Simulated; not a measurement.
# Br3Rb2I2Pd, r2SCAN: a self-consistent calculation at fixed positions

Program: an electronic-structure code (development build), plane waves with its own PAW datasets. The cell is a crystal's, with a point defect. It was generated, and needn't be a real material.

## Input

Lengths are in Å, energies in eV and positions fractional. Keys for the starting density, mixing and convergence are left out.

```yaml
crystal:
  lattice:
    - [-4.295803, 4.570358, 4.693741]
    - [4.251645, -4.303637, 4.403983]
    - [4.234153, 4.241988, -4.445141]
  atoms:
    - { symbol: Br, position: [0.222474, 0.814231, 0.032762] }
    - { symbol: Br, position: [0.79533, 0.790179, 0.605055] }
    - { symbol: Br, position: [0.802921, 0.212721, 0.014785] }
    - { symbol: Rb, position: [0.260267, 0.753831, 0.498296] }
    - { symbol: Rb, position: [0.716608, 0.225923, 0.469933] }
    - { symbol: I, position: [0.344496, 0.349261, 0.01168] }
    - { symbol: I, position: [0.655084, 0.662871, 0.9984] }
    - { symbol: Pd, position: [0.017885, 0.001555, 0.997142] }
kpoints:
  mp_grid: { grid: [3, 3, 3], shift: [0.0, 0.5, 0.5] }
magnetization:
  spin_polarized: false
scf:
  occupations: { method: fermi_dirac, width: 0.064 }
  lower_state_search: "off"
hamiltonian:
  pseudopotentials: { kind: paw }
  xc: r2scan
basis:
  ecutwfc: 500
```

## Result

- Free energy: -36983.7729 eV per cell, -4622.9716 eV per atom (its zero depends on the PAW datasets)
- Energy extrapolated to zero smearing: -36983.7308 eV per cell
- Valence electrons: 91
- k-points at the start of the run: 14
- Spin: not polarised

Electrons near each atom are the smooth valence density's integral over a sphere (radii in Å: Br 1.40, Rb 1.40, I 1.40, Pd 1.40). The spheres may overlap, only waves up to 11 Å⁻¹ are summed, and the values aren't ionic charges.

| Atom | Electrons |
|---|---|
| Br 1 | 6.12 |
| Br 2 | 6.14 |
| Br 3 | 6.06 |
| Rb 4 | 7.42 |
| Rb 5 | 7.43 |
| I 6 | 15.01 |
| I 7 | 15.01 |
| Pd 8 | 17.18 |

Long-wave Fourier components of the smooth valence density, as its integral over the cell times exp(-iG·r), in electrons:

| h k l | d, Å | Re | Im |
|---|---|---|---|
| 1 0 0 | 6.511 | 1.91 | 3.56 |
| 1 0 -1 | 6.230 | 6.66 | -7.82 |
| 0 1 0 | 6.173 | 5.97 | 5.88 |
| 1 -1 0 | 6.151 | 27.3 | -0.84 |
| 0 1 -1 | 6.148 | 6.01 | -5.53 |
| 0 0 1 | 6.066 | 38.3 | -0.24 |
| 1 1 -1 | 4.543 | 5.62 | -2.01 |
| 1 -1 1 | 4.400 | 40.1 | 4.54 |
| 1 -1 -1 | 4.242 | 40.0 | -4.84 |
| 2 0 -1 | 3.739 | 10.7 | -2.68 |
| 1 1 0 | 3.696 | 18.5 | 0.80 |
| 2 -1 0 | 3.681 | -3.01 | 0.87 |
| 1 0 1 | 3.633 | -0.10 | -3.16 |
| 2 -1 -1 | 3.582 | -5.20 | -7.89 |

This state isn't known to be the ground state.
